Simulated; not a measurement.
# Ho2Au6, PBE: a self-consistent calculation at fixed positions

Program: an electronic-structure code (development build), plane waves with its own PAW datasets. The cell is strained, with displaced atoms. It was generated, and needn't be a real material.

## Input

Lengths are in Å, energies in eV and positions fractional. Keys for the starting density, mixing and convergence are left out.

```yaml
crystal:
  lattice:
    - [6.033602, 0.09574, 0.256247]
    - [0.078459, 5.014773, 0.029028]
    - [0.215086, 0.029732, 4.930602]
  atoms:
    - { symbol: Ho, position: [0.995576, 0.984746, 0.660303], spin: 4.0 }
    - { symbol: Ho, position: [0.50898, 0.506997, 0.371811], spin: -4.0 }
    - { symbol: Au, position: [0.245283, 0.015534, 0.132637] }
    - { symbol: Au, position: [0.750849, 0.026537, 0.137993] }
    - { symbol: Au, position: [0.723697, 0.513263, 0.84074] }
    - { symbol: Au, position: [0.270569, 0.507024, 0.850122] }
    - { symbol: Au, position: [0.998565, 0.492833, 0.337184] }
    - { symbol: Au, position: [0.503023, 0.020564, 0.652886] }
kpoints:
  mp_grid: { grid: [3, 4, 4], shift: [0.0, 0.5, 0.5] }
magnetization:
  spin_polarized: true
scf:
  occupations: { method: fermi_dirac }
hamiltonian:
  pseudopotentials: { kind: paw }
  xc: pbe
basis:
  ecutwfc: 420
```

## Result

- Free energy: -101538.4310 eV per cell, -12692.3039 eV per atom (its zero depends on the PAW datasets)
- Energy extrapolated to zero smearing: -101538.3101 eV per cell
- Valence electrons: 156
- k-points at the start of the run: 24
- Spin: collinear
- Total spin moment of the cell: about -0.1 μB

Electrons near each atom are the smooth valence density's integral over a sphere (radii in Å: Ho 1.40, Au 1.40). The spheres may overlap, only waves up to 11 Å⁻¹ are summed, and the values aren't ionic charges. The spin moments are the program's own, from other spheres that don't overlap.

| Atom | Electrons | Spin moment, μB |
|---|---|---|
| Ho 1 | 19.02 | 3.64 |
| Ho 2 | 19.10 | -3.65 |
| Au 3 | 17.94 | 0.00 |
| Au 4 | 17.96 | 0.00 |
| Au 5 | 17.99 | 0.00 |
| Au 6 | 17.99 | 0.00 |
| Au 7 | 17.90 | 0.00 |
| Au 8 | 17.99 | 0.00 |

Long-wave Fourier components of the smooth valence density, as its integral over the cell times exp(-iG·r), in electrons:

| h k l | d, Å | Re | Im |
|---|---|---|---|
| 1 0 0 | 6.015 | -4.28 | 1.94 |
| 0 1 0 | 5.013 | -0.41 | -2.46 |
| 0 0 1 | 4.917 | -0.03 | 3.92 |
| 1 0 1 | 3.977 | 1.33 | -5.02 |
| 1 1 0 | 3.910 | 8.29 | 1.34 |
| 1 -1 0 | 3.794 | 7.45 | -1.98 |
| 1 0 -1 | 3.656 | 1.14 | 0.51 |
| 0 1 1 | 3.527 | 0.32 | 2.44 |
| 0 1 -1 | 3.493 | 8.05 | -4.97 |
| 1 1 1 | 3.159 | -4.95 | 3.23 |
| 1 -1 1 | 3.074 | 0.64 | 7.36 |
| 2 0 0 | 3.007 | 4.57 | -2.38 |
| 1 1 -1 | 2.970 | 2.47 | -4.13 |
| 1 -1 -1 | 2.938 | -4.16 | -4.05 |

This state isn't known to be the ground state. An open f shell has many self-consistent states, and a run often ends in a higher one.
